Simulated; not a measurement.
# B2Ru2, a composed functional: a self-consistent calculation at fixed positions

Program: an electronic-structure code (development build), plane waves with its own PAW datasets. The cell is a known structure type with other elements put in, at an estimated volume. It was generated, and needn't be a real material.

## Input

Lengths are in Å, energies in eV and positions fractional. Keys for the starting density, mixing and convergence are left out.

```yaml
crystal:
  lattice:
    - [3.74094233, 0.0, 0.0]
    - [0.0, 3.74094233, 0.0]
    - [0.0, 0.0, 3.13884945]
  atoms:
    - { symbol: B, position: [0.0, 0.5, 0.5] }
    - { symbol: B, position: [0.5, 0.0, 0.5] }
    - { symbol: Ru, position: [0.0, 0.0, 0.0] }
    - { symbol: Ru, position: [0.5, 0.5, 0.0] }
kpoints:
  mp_grid: { grid: [5, 5, 6], shift: [0.0, 0.0, 0.0] }
magnetization:
  spin_polarized: false
scf:
  occupations: { method: fermi_dirac, width: 0.03 }
  lower_state_search: "off"
hamiltonian:
  pseudopotentials: { kind: paw }
  xc: { exchange: slater, correlation: none }
basis:
  ecutwfc: 420
```

## Result

- Free energy: -11571.9701 eV per cell, -2892.9925 eV per atom (its zero depends on the PAW datasets)
- Energy extrapolated to zero smearing: -11571.9659 eV per cell
- Valence electrons: 38
- k-points at the start of the run: 24
- Spin: not polarised

Electrons near each atom are the smooth valence density's integral over a sphere (radii in Å: B 1.15, Ru 1.40). The spheres may overlap, only waves up to 11 Å⁻¹ are summed, and the values aren't ionic charges.

| Atom | Electrons |
|---|---|
| B 1 | 2.59 |
| B 2 | 2.59 |
| Ru 3 | 15.35 |
| Ru 4 | 15.35 |

Long-wave Fourier components of the smooth valence density, as its integral over the cell times exp(-iG·r), in electrons:

| h k l | d, Å | Re | Im |
|---|---|---|---|
| 0 0 1 | 3.139 | 17.2 | 0.00 |
| 1 1 0 | 2.645 | 14.9 | 0.00 |
| 1 -1 0 | 2.645 | 14.9 | 0.00 |
| 1 1 1 | 2.023 | 12.5 | 0.00 |
| 1 1 -1 | 2.023 | 12.5 | 0.00 |
| 1 -1 1 | 2.023 | 12.5 | 0.00 |
| 1 -1 -1 | 2.023 | 12.5 | 0.00 |
| 0 2 0 | 1.871 | 10.7 | 0.00 |
| 2 0 0 | 1.871 | 10.7 | 0.00 |
| 0 2 1 | 1.607 | 7.19 | 0.00 |
| 0 2 -1 | 1.607 | 7.19 | 0.00 |
| 2 0 1 | 1.607 | 7.19 | 0.00 |
| 2 0 -1 | 1.607 | 7.19 | 0.00 |
| 0 0 2 | 1.569 | 6.99 | 0.00 |

This state isn't known to be the ground state.
